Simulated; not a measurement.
# Se4Na4K4, r2SCAN: a self-consistent calculation at fixed positions

Program: an electronic-structure code (development build), plane waves with its own PAW datasets. The cell is a crystal's, with a point defect. It was generated, and needn't be a real material. It carries a charge of -1 e.

## Input

Lengths are in Å, energies in eV and positions fractional. Keys for the starting density, mixing and convergence are left out.

```yaml
crystal:
  lattice:
    - [8.023592, -0.021884, 0.013718]
    - [-0.013074, 4.789684, 0.007509]
    - [0.014718, 0.013486, 8.627947]
  atoms:
    - { symbol: Se, position: [0.246307, 0.275775, 0.389507] }
    - { symbol: Se, position: [0.284946, 0.726805, 0.904154] }
    - { symbol: Se, position: [0.735287, 0.22308, 0.120954] }
    - { symbol: Se, position: [0.771919, 0.778593, 0.613137] }
    - { symbol: Na, position: [0.342344, 0.254355, 0.070458] }
    - { symbol: Na, position: [0.127939, 0.734843, 0.585033] }
    - { symbol: K, position: [0.859049, 0.284504, 0.427185] }
    - { symbol: Na, position: [0.638316, 0.734913, 0.898965] }
    - { symbol: K, position: [0.472282, 0.268903, 0.680208] }
    - { symbol: Na, position: [0.007761, 0.734681, 0.205086] }
    - { symbol: K, position: [0.002655, 0.259244, 0.822873] }
    - { symbol: K, position: [0.527967, 0.708273, 0.34369] }
kpoints:
  mp_grid: { grid: [3, 4, 2], shift: [0.0, 0.5, 0.5] }
magnetization:
  spin_polarized: true
scf:
  occupations: { method: fermi_dirac }
hamiltonian:
  pseudopotentials: { kind: paw }
  xc: r2scan
total_charge: -1
basis:
  ecutwfc: 500
```

## Result

- Free energy: -34043.7969 eV per cell, -2836.9831 eV per atom (its zero depends on the PAW datasets)
- Energy extrapolated to zero smearing: -34043.7687 eV per cell
- Valence electrons: 137
- k-points at the start of the run: 12
- Spin: collinear, with every site's spin moment under 0.01 μB

Electrons near each atom are the smooth valence density's integral over a sphere (radii in Å: Se 1.40, Na 1.40, K 1.40). The spheres may overlap, only waves up to 11 Å⁻¹ are summed, and the values aren't ionic charges.

| Atom | Electrons |
|---|---|
| Se 1 | 15.09 |
| Se 2 | 15.11 |
| Se 3 | 15.06 |
| Se 4 | 15.18 |
| Na 5 | 8.33 |
| Na 6 | 8.31 |
| K 7 | 7.99 |
| Na 8 | 8.34 |
| K 9 | 7.88 |
| Na 10 | 8.21 |
| K 11 | 7.85 |
| K 12 | 7.89 |

Long-wave Fourier components of the smooth valence density, as the integral over the cell of the density times exp(-iG·r), in electrons:

| h k l | d, Å | Re | Im |
|---|---|---|---|
| 0 0 1 | 8.628 | -1.76 | 0.11 |
| 1 0 0 | 8.024 | -0.78 | -0.81 |
| 1 0 1 | 5.886 | -9.66 | -4.36 |
| 1 0 -1 | 5.865 | -10.1 | -0.67 |
| 0 1 0 | 4.790 | -6.28 | 1.69 |
| 0 0 2 | 4.314 | 7.47 | 1.10 |
| 0 1 1 | 4.193 | -21.7 | -0.30 |
| 0 1 -1 | 4.182 | 25.4 | -2.79 |
| 1 -1 0 | 4.122 | 4.79 | 5.91 |
| 1 1 0 | 4.103 | -2.84 | 9.01 |
| 2 0 0 | 4.012 | -30.3 | 3.39 |
| 1 0 2 | 3.805 | 25.2 | -11.0 |
| 1 0 -2 | 3.794 | -32.2 | 0.16 |
| 1 -1 -1 | 3.721 | -16.3 | 0.73 |

This state isn't known to be the ground state.
